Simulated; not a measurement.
# Ag3Bi3Se6, r2SCAN: a self-consistent calculation at fixed positions

Program: an electronic-structure code (development build), plane waves with its own PAW datasets. The cell matches entry 9011023 of the Crystallography Open Database, at 0.970 times its volume per atom.

## Input

Lengths are in Å, energies in eV and positions fractional. Keys for the starting density, mixing and convergence are left out.

```yaml
crystal:
  lattice:
    - [4.138204, 0.0, 0.0]
    - [-2.069102, 3.583794, 0.0]
    - [0.0, 0.0, 19.473319]
  atoms:
    - { symbol: Ag, position: [0.0, 0.0, 0.0] }
    - { symbol: Bi, position: [0.0, 0.0, 0.5] }
    - { symbol: Ag, position: [0.33333, 0.66667, 0.672] }
    - { symbol: Ag, position: [0.66667, 0.33333, 0.328] }
    - { symbol: Bi, position: [0.33333, 0.66667, 0.163] }
    - { symbol: Bi, position: [0.66667, 0.33333, 0.837] }
    - { symbol: Se, position: [0.0, 0.0, 0.253] }
    - { symbol: Se, position: [0.0, 0.0, 0.747] }
    - { symbol: Se, position: [0.33333, 0.66667, 0.926] }
    - { symbol: Se, position: [0.66667, 0.33333, 0.074] }
    - { symbol: Se, position: [0.33333, 0.66667, 0.406] }
    - { symbol: Se, position: [0.66667, 0.33333, 0.594] }
kpoints:
  mp_grid: { grid: [5, 5, 1], shift: [0.0, 0.0, 0.0] }
magnetization:
  spin_polarized: false
scf:
  occupations: { method: gaussian, width: 0.1404 }
  lower_state_search: "off"
hamiltonian:
  pseudopotentials: { kind: paw }
  xc: r2scan
basis:
  ecutwfc: 500
```

## Result

- Free energy: -92917.3414 eV per cell, -7743.1118 eV per atom (its zero depends on the PAW datasets)
- Energy extrapolated to zero smearing: -92917.3413 eV per cell
- Valence electrons: 198
- k-points at the start of the run: 5
- Spin: not polarised

Electrons near each atom are the smooth valence density's integral over a sphere (radii in Å: Ag 1.40, Bi 1.40, Se 1.40). The spheres may overlap, only waves up to 11 Å⁻¹ are summed, and the values aren't ionic charges.

| Atom | Electrons |
|---|---|
| Ag 1 | 17.99 |
| Bi 2 | 12.61 |
| Ag 3 | 17.97 |
| Ag 4 | 17.97 |
| Bi 5 | 12.63 |
| Bi 6 | 12.63 |
| Se 7 | 15.04 |
| Se 8 | 15.04 |
| Se 9 | 15.06 |
| Se 10 | 15.06 |
| Se 11 | 14.99 |
| Se 12 | 14.99 |

Long-wave Fourier components of the smooth valence density, as its integral over the cell times exp(-iG·r), in electrons:

| h k l | d, Å | Re | Im |
|---|---|---|---|
| 0 0 1 | 19.473 | 3.08 | 0.00 |
| 0 0 2 | 9.737 | -1.61 | 0.00 |
| 0 0 3 | 6.491 | 26.2 | 0.00 |
| 0 0 4 | 4.868 | 2.11 | 0.00 |
| 0 0 5 | 3.895 | -0.92 | 0.00 |
| 1 0 1 | 3.525 | 11.3 | 0.00 |
| 1 0 -1 | 3.525 | -0.14 | 0.00 |
| 1 -1 1 | 3.525 | -0.14 | 0.00 |
| 1 -1 -1 | 3.525 | 11.3 | 0.00 |
| 0 1 1 | 3.525 | -0.14 | 0.00 |
| 0 1 -1 | 3.525 | 11.3 | 0.00 |
| 1 0 2 | 3.363 | 1.09 | 0.00 |
| 1 0 -2 | 3.363 | -2.64 | 0.00 |
| 1 -1 2 | 3.363 | -2.64 | 0.00 |

This state isn't known to be the ground state.
